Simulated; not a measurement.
# Se4TiZr, PBE with spin-orbit coupling: a self-consistent calculation at fixed positions

Program: an electronic-structure code (development build), plane waves with its own PAW datasets. The cell is strained, with displaced atoms. It was generated, and needn't be a real material.

## Input

Lengths are in Å, energies in eV and positions fractional. Keys for the starting density, mixing and convergence are left out.

```yaml
crystal:
  lattice:
    - [5.973156, -0.00632, -0.00196]
    - [-0.003801, 3.593647, -0.000864]
    - [-0.001992, -0.00146, 6.080602]
  atoms:
    - { symbol: Se, position: [0.264719, 0.973685, 0.378944] }
    - { symbol: Se, position: [0.737024, 0.949057, 0.672669] }
    - { symbol: Ti, position: [0.053144, 0.965403, 0.990785], spin: 1, spin_axis: [-0.00033, -0.00024, 1.0] }
    - { symbol: Se, position: [0.221406, 0.510712, 0.83775] }
    - { symbol: Se, position: [0.737801, 0.501902, 0.180787] }
    - { symbol: Zr, position: [0.981524, 0.460965, 0.491393] }
kpoints:
  mp_grid: { grid: [3, 5, 3], shift: [0.0, 0.5, 0.5] }
magnetization:
  noncollinear: true
  spin_orbit: true
scf:
  occupations: { method: fermi_dirac, width: 0.0763 }
hamiltonian:
  pseudopotentials: { kind: paw_fr }
  xc: pbe
basis:
  ecutwfc: 420
```

## Result

- Free energy: -28566.5903 eV per cell, -4761.0984 eV per atom (its zero depends on the PAW datasets)
- Energy extrapolated to zero smearing: -28566.5820 eV per cell
- Valence electrons: 88
- k-points at the start of the run: 45
- Spin: spinor wavefunctions, with every site's spin moment under 0.01 μB

Electrons near each atom are the smooth valence density's integral over a sphere (radii in Å: Se 1.40, Ti 1.40, Zr 1.40). The spheres may overlap, only waves up to 11 Å⁻¹ are summed, and the values aren't ionic charges.

| Atom | Electrons |
|---|---|
| Se 1 | 15.19 |
| Se 2 | 15.16 |
| Ti 3 | 11.18 |
| Se 4 | 15.49 |
| Se 5 | 15.11 |
| Zr 6 | 10.46 |

Long-wave Fourier components of the smooth valence density, as its integral over the cell times exp(-iG·r), in electrons:

| h k l | d, Å | Re | Im |
|---|---|---|---|
| 0 0 1 | 6.081 | -3.03 | 2.03 |
| 1 0 0 | 5.973 | 18.3 | -1.95 |
| 1 0 -1 | 4.263 | 0.14 | -4.63 |
| 1 0 1 | 4.260 | 5.04 | 1.03 |
| 0 1 0 | 3.594 | 0.37 | 6.83 |
| 0 1 -1 | 3.094 | -7.69 | -2.56 |
| 0 1 1 | 3.093 | -12.7 | 3.77 |
| 1 -1 0 | 3.082 | -1.71 | -3.39 |
| 1 1 0 | 3.076 | -2.38 | -3.85 |
| 0 0 2 | 3.040 | -4.46 | 4.90 |
| 2 0 0 | 2.987 | -30.9 | -8.39 |
| 1 -1 1 | 2.749 | -22.5 | 0.87 |
| 1 -1 -1 | 2.749 | 43.8 | -2.33 |
| 1 1 -1 | 2.746 | 46.1 | 10.1 |

This state isn't known to be the ground state.
